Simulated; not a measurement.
# SiFe3, PBE: a self-consistent calculation at fixed positions

Program: an electronic-structure code (development build), plane waves with its own PAW datasets. The cell is a known structure type with other elements put in, at an estimated volume. It was generated, and needn't be a real material.

## Input

Lengths are in Å, energies in eV and positions fractional. Keys for the starting density, mixing and convergence are left out.

```yaml
crystal:
  lattice:
    - [0.0, 2.78680574, 2.78680574]
    - [2.78680574, 0.0, 2.78680574]
    - [2.78680574, 2.78680574, 0.0]
  atoms:
    - { symbol: Si, position: [0.0, 0.0, 0.0] }
    - { symbol: Fe, position: [0.5, 0.5, 0.5], spin: 4, spin_axis: [1.0, 0.0, 0.0] }
    - { symbol: Fe, position: [0.25, 0.25, 0.25], spin: 4, spin_axis: [1.0, 0.0, 0.0] }
    - { symbol: Fe, position: [0.75, 0.75, 0.75], spin: 4, spin_axis: [1.0, 0.0, 0.0] }
kpoints:
  mp_grid: { grid: [6, 6, 6], shift: [0.0, 0.0, 0.0] }
magnetization:
  noncollinear: true
  spin_orbit: false
  spin_spiral: { q: [0.0, 0.0, 0.0] }
scf:
  occupations: { method: methfessel_paxton, width: 0.2183 }
hamiltonian:
  pseudopotentials: { kind: paw }
  xc: pbe
basis:
  ecutwfc: 420
```

## Result

- Free energy: -14078.5256 eV per cell, -3519.6314 eV per atom (its zero depends on the PAW datasets)
- Energy extrapolated to zero smearing: -14078.5258 eV per cell
- Valence electrons: 52
- k-points at the start of the run: 16
- Spin: spinor wavefunctions

Electrons near each atom are the smooth valence density's integral over a sphere (radii in Å: Si 1.40, Fe 1.40). The spheres may overlap, only waves up to 11 Å⁻¹ are summed, and the values aren't ionic charges. The spin moments are the program's own, under a smooth weight round each atom that overlaps its neighbours', so an atom can show some of a neighbour's spin and they needn't add up to the total. Each is in the spiral's frame at its atom.

| Atom | Electrons | Spin moment (x, y, z), μB |
|---|---|---|
| Si 1 | 3.98 | -0.02, 0.00, 0.00 |
| Fe 2 | 16.16 | 2.42, 0.00, 0.00 |
| Fe 3 | 16.32 | 1.28, 0.00, 0.00 |
| Fe 4 | 16.32 | 1.28, 0.00, 0.00 |

Long-wave Fourier components of the smooth valence density, as its integral over the cell times exp(-iG·r), in electrons:

| h k l | d, Å | Re | Im |
|---|---|---|---|
| 0 0 1 | 3.218 | -10.6 | 0.00 |
| 0 1 0 | 3.218 | -10.6 | 0.00 |
| 1 0 0 | 3.218 | -10.6 | 0.00 |
| 1 1 1 | 3.218 | -10.6 | 0.00 |
| 0 1 1 | 2.787 | -10.2 | 0.00 |
| 1 0 1 | 2.787 | -10.2 | 0.00 |
| 1 1 0 | 2.787 | -10.2 | 0.00 |
| 0 1 -1 | 1.971 | 24.7 | 0.00 |
| 1 0 -1 | 1.971 | 24.7 | 0.00 |
| 1 1 2 | 1.971 | 24.7 | 0.00 |
| 1 -1 0 | 1.971 | 24.7 | 0.00 |
| 1 2 1 | 1.971 | 24.7 | 0.00 |
| 2 1 1 | 1.971 | 24.7 | 0.00 |
| 0 1 2 | 1.681 | -7.07 | 0.00 |

This state isn't known to be the ground state.
